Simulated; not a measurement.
# La3Mg3Tl3, PBE: a self-consistent calculation at fixed positions

Program: an electronic-structure code (development build), plane waves with its own PAW datasets. The cell is a crystal's, with a point defect. It was generated, and needn't be a real material.

## Input

Lengths are in Å, energies in eV and positions fractional. Keys for the starting density, mixing and convergence are left out.

```yaml
crystal:
  lattice:
    - [7.757686, -0.053101, 0.015681]
    - [-3.92483, 6.378409, 0.056219]
    - [0.009591, 0.045239, 4.70734]
  atoms:
    - { symbol: La, position: [0.408577, 0.996376, 0.002135] }
    - { symbol: Mg, position: [0.561864, 0.550758, 0.957387] }
    - { symbol: La, position: [0.011836, 0.447599, 0.998952] }
    - { symbol: Mg, position: [0.727995, 0.949691, 0.567904] }
    - { symbol: Mg, position: [0.228656, 0.258663, 0.535275] }
    - { symbol: La, position: [0.000293, 0.776617, 0.496833] }
    - { symbol: Tl, position: [0.043294, 0.045083, 0.971073] }
    - { symbol: Tl, position: [0.646218, 0.291104, 0.517446] }
    - { symbol: Tl, position: [0.363963, 0.693653, 0.439268] }
kpoints:
  mp_grid: { grid: [3, 3, 4], shift: [0.5, 0.0, 0.0] }
magnetization:
  spin_polarized: false
scf:
  occupations: { method: fermi_dirac }
  lower_state_search: "off"
hamiltonian:
  pseudopotentials: { kind: paw }
  xc: pbe
basis:
  ecutwfc: 420
```

## Result

- Free energy: -58853.7425 eV per cell, -6539.3047 eV per atom (its zero depends on the PAW datasets)
- Energy extrapolated to zero smearing: -58853.6553 eV per cell
- Valence electrons: 102
- k-points at the start of the run: 19
- Spin: not polarised

Electrons near each atom are the smooth valence density's integral over a sphere (radii in Å: La 1.40, Mg 1.40, Tl 1.40). The spheres may overlap, only waves up to 11 Å⁻¹ are summed, and the values aren't ionic charges.

| Atom | Electrons |
|---|---|
| La 1 | 8.37 |
| Mg 2 | 8.78 |
| La 3 | 8.28 |
| Mg 4 | 9.09 |
| Mg 5 | 9.11 |
| La 6 | 8.43 |
| Tl 7 | 11.64 |
| Tl 8 | 11.49 |
| Tl 9 | 11.59 |

Long-wave Fourier components of the smooth valence density, as the integral over the cell of the density times exp(-iG·r), in electrons:

| h k l | d, Å | Re | Im |
|---|---|---|---|
| 1 -1 0 | 6.662 | 4.56 | 1.38 |
| 1 0 0 | 6.579 | -1.79 | -4.55 |
| 0 1 0 | 6.351 | 5.41 | -0.94 |
| 0 0 1 | 4.707 | -10.1 | 6.56 |
| 2 -1 0 | 3.878 | 11.7 | -5.72 |
| 1 -1 -1 | 3.856 | 5.40 | -11.2 |
| 1 0 1 | 3.853 | 1.83 | -2.27 |
| 1 -1 1 | 3.832 | 5.48 | 2.62 |
| 0 1 1 | 3.817 | 3.58 | 2.24 |
| 1 0 -1 | 3.803 | 12.0 | -4.04 |
| 0 1 -1 | 3.746 | -5.59 | -4.14 |
| 1 -2 0 | 3.739 | 12.9 | 4.54 |
| 1 1 0 | 3.694 | 8.86 | -2.00 |
| 2 -2 0 | 3.331 | 9.77 | 4.76 |

This state isn't known to be the ground state.
